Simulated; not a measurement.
# Co4Se4, a composed functional: a self-consistent calculation at fixed positions

Program: an electronic-structure code (development build), plane waves with its own PAW datasets. The cell is strained, with displaced atoms. It was generated, and needn't be a real material.

## Input

Lengths are in Å, energies in eV and positions fractional. Keys for the starting density, mixing and convergence are left out.

```yaml
crystal:
  lattice:
    - [5.465459, 3.103217, 0.046988]
    - [-1.836838, 3.12923, 0.022576]
    - [1.832137, 3.164587, 5.335345]
  atoms:
    - { symbol: Co, position: [0.005691, 0.000712, 0.980899], spin: 3.0 }
    - { symbol: Co, position: [0.495665, 0.541433, 0.002716], spin: 3.0 }
    - { symbol: Co, position: [0.240822, 0.222491, 0.492698], spin: 3.0 }
    - { symbol: Co, position: [0.751478, 0.712622, 0.519083], spin: 3.0 }
    - { symbol: Se, position: [0.037668, 0.394619, 0.248584], spin: 0.0 }
    - { symbol: Se, position: [0.507038, 0.847613, 0.259935], spin: 0.0 }
    - { symbol: Se, position: [0.468296, 0.097422, 0.749056], spin: 0.0 }
    - { symbol: Se, position: [0.967798, 0.624146, 0.760911], spin: 0.0 }
kpoints:
  mp_grid: { grid: [4, 5, 4], shift: [0.0, 0.0, 0.0] }
magnetization:
  spin_polarized: true
scf:
  occupations: { method: methfessel_paxton, width: 0.0367 }
hamiltonian:
  pseudopotentials: { kind: paw }
  xc: { exchange: r2scan, correlation: pbesol }
basis:
  ecutwfc: 500
```

## Result

- Free energy: -42480.9023 eV per cell, -5310.1128 eV per atom (its zero depends on the PAW datasets)
- Energy extrapolated to zero smearing: -42480.9022 eV per cell
- Valence electrons: 132
- k-points at the start of the run: 42
- Spin: collinear
- Total spin moment of the cell: about 5.1 μB

Electrons near each atom are the smooth valence density's integral over a sphere (radii in Å: Co 1.39, Se 1.40). The spheres may overlap, only waves up to 11 Å⁻¹ are summed, and the values aren't ionic charges. The spin moments are the program's own, from other spheres that don't overlap.

| Atom | Electrons | Spin moment, μB |
|---|---|---|
| Co 1 | 16.76 | 1.35 |
| Co 2 | 16.92 | 1.31 |
| Co 3 | 16.88 | 1.34 |
| Co 4 | 16.70 | 1.42 |
| Se 5 | 15.32 | -0.09 |
| Se 6 | 15.34 | -0.07 |
| Se 7 | 15.35 | -0.07 |
| Se 8 | 15.41 | -0.08 |

Long-wave Fourier components of the smooth valence density, as the integral over the cell of the density times exp(-iG·r), in electrons:

| h k l | d, Å | Re | Im |
|---|---|---|---|
| 1 0 1 | 5.441 | -4.30 | 1.63 |
| 1 0 0 | 5.370 | 0.63 | -3.55 |
| 0 0 1 | 5.300 | 0.14 | 2.68 |
| 0 1 1 | 3.446 | -1.21 | 8.81 |
| 0 1 0 | 3.419 | -1.60 | 7.14 |
| 1 -1 0 | 3.162 | 23.6 | -0.57 |
| 2 0 1 | 3.142 | 36.4 | 1.19 |
| 1 1 1 | 3.122 | 26.1 | 1.03 |
| 1 0 2 | 3.100 | 4.71 | 4.59 |
| 1 0 -1 | 3.060 | 4.86 | -2.62 |
| 2 0 2 | 2.721 | -37.8 | 2.77 |
| 1 -1 -1 | 2.719 | -32.9 | 5.05 |
| 1 1 2 | 2.712 | 33.3 | -3.49 |
| 1 -1 1 | 2.711 | 32.6 | 7.58 |

This state isn't known to be the ground state.
